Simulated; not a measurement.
# Pt2CdSnTe4, PBE: a self-consistent calculation at fixed positions

Program: an electronic-structure code (development build), plane waves with its own PAW datasets. The cell is a known structure type with other elements put in, then strained and with its atoms displaced. It was generated, and needn't be a real material.

## Input

Lengths are in Å, energies in eV and positions fractional. Keys for the starting density, mixing and convergence are left out.

```yaml
crystal:
  lattice:
    - [-4.16563, 4.00514, 3.430907]
    - [4.015902, -3.937032, 3.176613]
    - [4.244653, 4.016054, -3.351401]
  atoms:
    - { symbol: Pt, position: [0.509779, 0.00989, 0.506388] }
    - { symbol: Pt, position: [0.987628, 0.492501, 0.499972] }
    - { symbol: Cd, position: [0.483257, 0.482809, 0.004199] }
    - { symbol: Sn, position: [0.005277, 0.988983, 0.996468] }
    - { symbol: Te, position: [0.423105, 0.425256, 0.369371] }
    - { symbol: Te, position: [0.57658, 0.937321, 0.00559] }
    - { symbol: Te, position: [0.065301, 0.068353, 0.647276] }
    - { symbol: Te, position: [0.946879, 0.583927, 0.00276] }
kpoints:
  mp_grid: { grid: [4, 4, 3], shift: [0.5, 0.0, 0.5] }
magnetization:
  spin_polarized: false
scf:
  occupations: { method: fermi_dirac }
  lower_state_search: "off"
hamiltonian:
  pseudopotentials: { kind: paw }
  xc: pbe
basis:
  ecutwfc: 420
```

## Result

- Free energy: -67239.8571 eV per cell, -8404.9821 eV per atom (its zero depends on the PAW datasets)
- Energy extrapolated to zero smearing: -67239.7854 eV per cell
- Valence electrons: 134
- k-points at the start of the run: 24
- Spin: not polarised

Electrons near each atom are the smooth valence density's integral over a sphere (radii in Å: Pt 1.40, Cd 1.40, Sn 1.40, Te 1.40). The spheres may overlap, only waves up to 11 Å⁻¹ are summed, and the values aren't ionic charges.

| Atom | Electrons |
|---|---|
| Pt 1 | 16.54 |
| Pt 2 | 16.53 |
| Cd 3 | 18.97 |
| Sn 4 | 12.57 |
| Te 5 | 14.07 |
| Te 6 | 14.05 |
| Te 7 | 14.12 |
| Te 8 | 14.15 |

Long-wave Fourier components of the smooth valence density, as its integral over the cell times exp(-iG·r), in electrons:

| h k l | d, Å | Re | Im |
|---|---|---|---|
| 0 0 1 | 5.810 | 7.84 | 0.61 |
| 1 -1 0 | 5.694 | 7.61 | -1.16 |
| 1 0 -1 | 5.270 | -4.35 | -5.02 |
| 1 0 0 | 5.150 | -4.72 | -1.02 |
| 0 1 0 | 5.048 | -4.89 | -2.47 |
| 0 1 -1 | 5.045 | -4.58 | 0.36 |
| 1 -1 -1 | 4.127 | 23.0 | -1.22 |
| 1 -1 1 | 4.009 | 22.9 | -0.35 |
| 1 1 -1 | 3.301 | 5.96 | 4.10 |
| 1 0 -2 | 3.269 | -7.90 | 24.6 |
| 2 -1 -1 | 3.255 | -5.68 | -29.1 |
| 2 -1 0 | 3.197 | -6.46 | -31.9 |
| 0 1 1 | 3.187 | -3.95 | 29.1 |
| 0 1 -2 | 3.185 | -7.47 | 25.6 |

This state isn't known to be the ground state.
